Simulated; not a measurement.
# ReF5Rb2, HSE06: a self-consistent calculation at fixed positions

Program: an electronic-structure code (development build), plane waves with its own PAW datasets. The cell is a crystal's, with a point defect. It was generated, and needn't be a real material.

## Input

Lengths are in Å, energies in eV and positions fractional. Keys for the starting density, mixing and convergence are left out.

```yaml
crystal:
  lattice:
    - [2.990891, 5.115, -0.058504]
    - [-2.87563, 5.048454, -0.015272]
    - [-0.034035, -0.033533, 4.627065]
  atoms:
    - { symbol: Re, position: [0.994118, 0.008894, 0.036373] }
    - { symbol: F, position: [0.312007, 0.878936, 0.2091] }
    - { symbol: F, position: [0.838766, 0.309362, 0.237177] }
    - { symbol: F, position: [0.84561, 0.840181, 0.231993] }
    - { symbol: F, position: [0.170145, 0.137839, 0.769652] }
    - { symbol: F, position: [0.153838, 0.675133, 0.773836] }
    - { symbol: Rb, position: [0.322115, 0.335269, 0.273028] }
    - { symbol: Rb, position: [0.666609, 0.662682, 0.716976] }
kpoints:
  mp_grid: { grid: [2, 2, 3], shift: [0, 0, 0] }
magnetization:
  spin_polarized: false
scf:
  occupations: { method: fermi_dirac }
hamiltonian:
  pseudopotentials: { kind: paw }
  xc: hse06
basis:
  ecutwfc: 420
```

## Result

The hybrid ran on the mesh above. Its free energy and density were then corrected to a 4×4×4 mesh, by adding the change that a PBE run showed between the two meshes.

- Free energy: -21450.6575 eV per cell, -2681.3322 eV per atom (its zero depends on the PAW datasets)
- Valence electrons: 68
- k-points at the start of the run: 8
- Spin: not polarised

Electrons near each atom are the smooth valence density's integral over a sphere (radii in Å: Re 1.40, F 0.96, Rb 1.40). The spheres may overlap, only waves up to 11 Å⁻¹ are summed, and the values aren't ionic charges.

| Atom | Electrons |
|---|---|
| Re 1 | 14.73 |
| F 2 | 6.88 |
| F 3 | 6.88 |
| F 4 | 6.82 |
| F 5 | 6.77 |
| F 6 | 6.75 |
| Rb 7 | 7.48 |
| Rb 8 | 7.47 |

Long-wave Fourier components of the smooth valence density, as its integral over the cell times exp(-iG·r), in electrons:

| h k l | d, Å | Re | Im |
|---|---|---|---|
| 1 0 0 | 5.130 | 17.2 | -6.14 |
| 1 1 0 | 5.080 | 9.47 | -6.24 |
| 0 1 0 | 5.031 | 12.0 | 4.17 |
| 0 0 1 | 4.626 | 13.3 | -8.64 |
| 1 0 -1 | 3.470 | 4.88 | -1.37 |
| 1 1 -1 | 3.445 | 6.68 | 3.27 |
| 0 1 1 | 3.414 | 5.50 | -5.42 |
| 1 0 1 | 3.402 | 16.4 | -1.95 |
| 1 1 1 | 3.397 | 14.2 | -5.14 |
| 0 1 -1 | 3.396 | 16.5 | 6.67 |
| 2 1 0 | 2.962 | 11.0 | 2.39 |
| 1 -1 0 | 2.933 | 11.1 | -2.18 |
| 1 2 0 | 2.905 | -0.39 | -4.80 |
| 2 0 0 | 2.565 | -9.00 | 4.25 |

This state isn't known to be the ground state.
